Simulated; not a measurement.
# SnIr2Tb, PBE: a self-consistent calculation at fixed positions

Program: an electronic-structure code (development build), plane waves with its own PAW datasets. The cell is a known structure type with other elements put in, then strained and with its atoms displaced. It was generated, and needn't be a real material.

## Input

Lengths are in Å, energies in eV and positions fractional. Keys for the starting density, mixing and convergence are left out.

```yaml
crystal:
  lattice:
    - [0.01937, 3.24949, 3.413172]
    - [3.507814, -0.012102, 3.444643]
    - [3.48718, 3.260328, 0.008532]
  atoms:
    - { symbol: Sn, position: [0.98317, 0.987809, 0.038006] }
    - { symbol: Ir, position: [0.232868, 0.275157, 0.251357] }
    - { symbol: Ir, position: [0.750776, 0.749382, 0.782924] }
    - { symbol: Tb, position: [0.502983, 0.481847, 0.487915] }
kpoints:
  mp_grid: { grid: [5, 5, 5], shift: [0.5, 0.0, 0.0] }
magnetization:
  spin_polarized: false
scf:
  occupations: { method: fermi_dirac }
  lower_state_search: "off"
hamiltonian:
  pseudopotentials: { kind: paw }
  xc: pbe
basis:
  ecutwfc: 420
```

## Result

- Free energy: -39834.7726 eV per cell, -9958.6931 eV per atom (its zero depends on the PAW datasets)
- Energy extrapolated to zero smearing: -39834.3747 eV per cell
- Valence electrons: 67
- k-points at the start of the run: 63
- Spin: not polarised

Electrons near each atom are the smooth valence density's integral over a sphere (radii in Å: Sn 1.40, Ir 1.40, Tb 1.40). The spheres may overlap, only waves up to 11 Å⁻¹ are summed, and the values aren't ionic charges.

| Atom | Electrons |
|---|---|
| Sn 1 | 12.27 |
| Ir 2 | 15.86 |
| Ir 3 | 15.85 |
| Tb 4 | 17.11 |

Long-wave Fourier components of the smooth valence density, as its integral over the cell times exp(-iG·r), in electrons:

| h k l | d, Å | Re | Im |
|---|---|---|---|
| 0 1 0 | 3.935 | -5.96 | -0.68 |
| 1 1 1 | 3.916 | -5.64 | -2.69 |
| 0 0 1 | 3.905 | -1.81 | -3.65 |
| 1 0 0 | 3.888 | -2.67 | 1.36 |
| 0 1 1 | 3.488 | -0.61 | 5.19 |
| 1 1 0 | 3.424 | -0.80 | 3.46 |
| 1 0 1 | 3.261 | -0.27 | 0.76 |
| 1 2 1 | 2.458 | 31.4 | -0.44 |
| 1 0 -1 | 2.429 | 31.0 | 3.77 |
| 1 -1 0 | 2.382 | 30.6 | 0.87 |
| 1 1 2 | 2.382 | 29.7 | -3.14 |
| 0 1 -1 | 2.370 | 30.2 | 2.78 |
| 2 1 1 | 2.353 | 30.2 | 0.50 |
| 0 2 1 | 2.094 | -1.50 | -3.12 |

This state isn't known to be the ground state.
